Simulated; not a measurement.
# Ga4Sr, PBE with spin-orbit coupling: a self-consistent calculation at fixed positions

Program: an electronic-structure code (development build), plane waves with its own PAW datasets. The cell is a known structure type with other elements put in, at an estimated volume. It was generated, and needn't be a real material.

## Input

Lengths are in Å, energies in eV and positions fractional. Keys for the starting density, mixing and convergence are left out.

```yaml
crystal:
  lattice:
    - [0.0, 4.530834, 0.0]
    - [4.530834, 0.0, 0.0]
    - [2.265417, 2.265417, -5.37043]
  atoms:
    - { symbol: Ga, position: [0.75, 0.25, 0.5] }
    - { symbol: Ga, position: [0.25, 0.75, 0.5] }
    - { symbol: Ga, position: [0.377, 0.377, 0.246] }
    - { symbol: Ga, position: [0.623, 0.623, 0.754] }
    - { symbol: Sr, position: [0.0, 0.0, 0.0] }
kpoints:
  mp_grid: { grid: [4, 4, 4], shift: [0.0, 0.0, 0.0] }
magnetization:
  noncollinear: true
  spin_orbit: true
scf:
  occupations: { method: fermi_dirac, width: 0.0291 }
hamiltonian:
  pseudopotentials: { kind: paw_fr }
  xc: pbe
basis:
  ecutwfc: 420
```

## Result

- Free energy: -18679.3331 eV per cell, -3735.8666 eV per atom (its zero depends on the PAW datasets)
- Energy extrapolated to zero smearing: -18679.3292 eV per cell
- Valence electrons: 62
- k-points at the start of the run: 64 (the crystal's symmetry wasn't imposed)
- Spin: spinor wavefunctions, with every site's spin moment under 0.01 μB

Electrons near each atom are the smooth valence density's integral over a sphere (radii in Å: Ga 1.40, Sr 1.40). The spheres may overlap, only waves up to 11 Å⁻¹ are summed, and the values aren't ionic charges.

| Atom | Electrons |
|---|---|
| Ga 1 | 12.02 |
| Ga 2 | 12.02 |
| Ga 3 | 12.08 |
| Ga 4 | 12.08 |
| Sr 5 | 7.95 |

Long-wave Fourier components of the smooth valence density, as its integral over the cell times exp(-iG·r), in electrons:

| h k l | d, Å | Re | Im |
|---|---|---|---|
| 0 0 1 | 5.370 | -14.8 | 0.00 |
| 0 1 0 | 4.175 | -8.85 | 0.00 |
| 0 1 1 | 4.175 | -8.85 | 0.00 |
| 1 0 0 | 4.175 | -8.85 | 0.00 |
| 1 0 1 | 4.175 | -8.85 | 0.00 |
| 1 1 1 | 3.204 | 4.89 | 0.00 |
| 1 -1 0 | 3.204 | 4.89 | 0.00 |
| 0 1 2 | 2.809 | 16.1 | 0.00 |
| 0 1 -1 | 2.809 | 16.1 | 0.00 |
| 1 0 2 | 2.809 | 16.1 | 0.00 |
| 1 0 -1 | 2.809 | 16.1 | 0.00 |
| 1 1 0 | 2.751 | 21.8 | 0.00 |
| 1 1 2 | 2.751 | 21.8 | 0.00 |
| 1 -1 1 | 2.751 | 21.8 | 0.00 |

This state isn't known to be the ground state.
